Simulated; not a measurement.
# Nd2S2, r2SCAN0: a self-consistent calculation at fixed positions

Program: an electronic-structure code (development build), plane waves with its own PAW datasets. The cell is a known structure type with other elements put in, at an estimated volume. It was generated, and needn't be a real material.

## Input

Lengths are in Å, energies in eV and positions fractional. Keys for the starting density, mixing and convergence are left out.

```yaml
crystal:
  lattice:
    - [1.888698, 3.271316, 0.0]
    - [-1.888698, 3.271316, 0.0]
    - [0.0, 0.0, 7.371644]
  atoms:
    - { symbol: Nd, position: [0.0, 0.0, 0.0], spin: 3.0 }
    - { symbol: Nd, position: [0.0, 0.0, 0.5], spin: -3.0 }
    - { symbol: S, position: [0.33333, 0.33334, 0.25] }
    - { symbol: S, position: [0.66666, 0.66667, 0.75] }
kpoints:
  mp_grid: { grid: [6, 6, 3], shift: [0, 0, 0] }
magnetization:
  spin_polarized: true
scf:
  occupations: { method: fermi_dirac }
hamiltonian:
  pseudopotentials: { kind: paw }
  xc: r2scan0
basis:
  ecutwfc: 500
```

## Result

- Free energy: -16507.4829 eV per cell, -4126.8707 eV per atom (its zero depends on the PAW datasets)
- Energy extrapolated to zero smearing: -16507.4752 eV per cell
- Valence electrons: 40
- k-points at the start of the run: 17
- Spin: collinear
- Total spin moment of the cell: about -0.1 μB

Electrons near each atom are the smooth valence density's integral over a sphere (radii in Å: Nd 1.40, S 1.32). The spheres may overlap, only waves up to 11 Å⁻¹ are summed, and the values aren't ionic charges. The spin moments are the program's own, from other spheres that don't overlap.

| Atom | Electrons | Spin moment, μB |
|---|---|---|
| Nd 1 | 11.52 | 3.17 |
| Nd 2 | 11.53 | -3.19 |
| S 3 | 5.53 | 0.00 |
| S 4 | 5.53 | 0.00 |

Long-wave Fourier components of the smooth valence density, as its integral over the cell times exp(-iG·r), in electrons:

| h k l | d, Å | Re | Im |
|---|---|---|---|
| 0 0 2 | 3.686 | 8.97 | 0.00 |
| 0 1 0 | 3.271 | 11.4 | 0.00 |
| 1 1 0 | 3.271 | 11.4 | 0.00 |
| 1 0 0 | 3.271 | 11.4 | 0.00 |
| 0 1 1 | 2.990 | -4.63 | 0.00 |
| 0 1 -1 | 2.990 | 4.63 | 0.00 |
| 1 1 1 | 2.990 | 4.63 | 0.00 |
| 1 1 -1 | 2.990 | -4.63 | 0.00 |
| 1 0 1 | 2.990 | -4.63 | 0.00 |
| 1 0 -1 | 2.990 | 4.63 | 0.00 |
| 0 1 2 | 2.447 | 11.2 | 0.00 |
| 0 1 -2 | 2.447 | 11.3 | 0.00 |
| 1 0 2 | 2.447 | 11.2 | 0.00 |
| 1 0 -2 | 2.447 | 11.3 | 0.00 |

This state isn't known to be the ground state. A hybrid can settle in a wrong state on a partly filled d or f shell, so these values are doubtful.
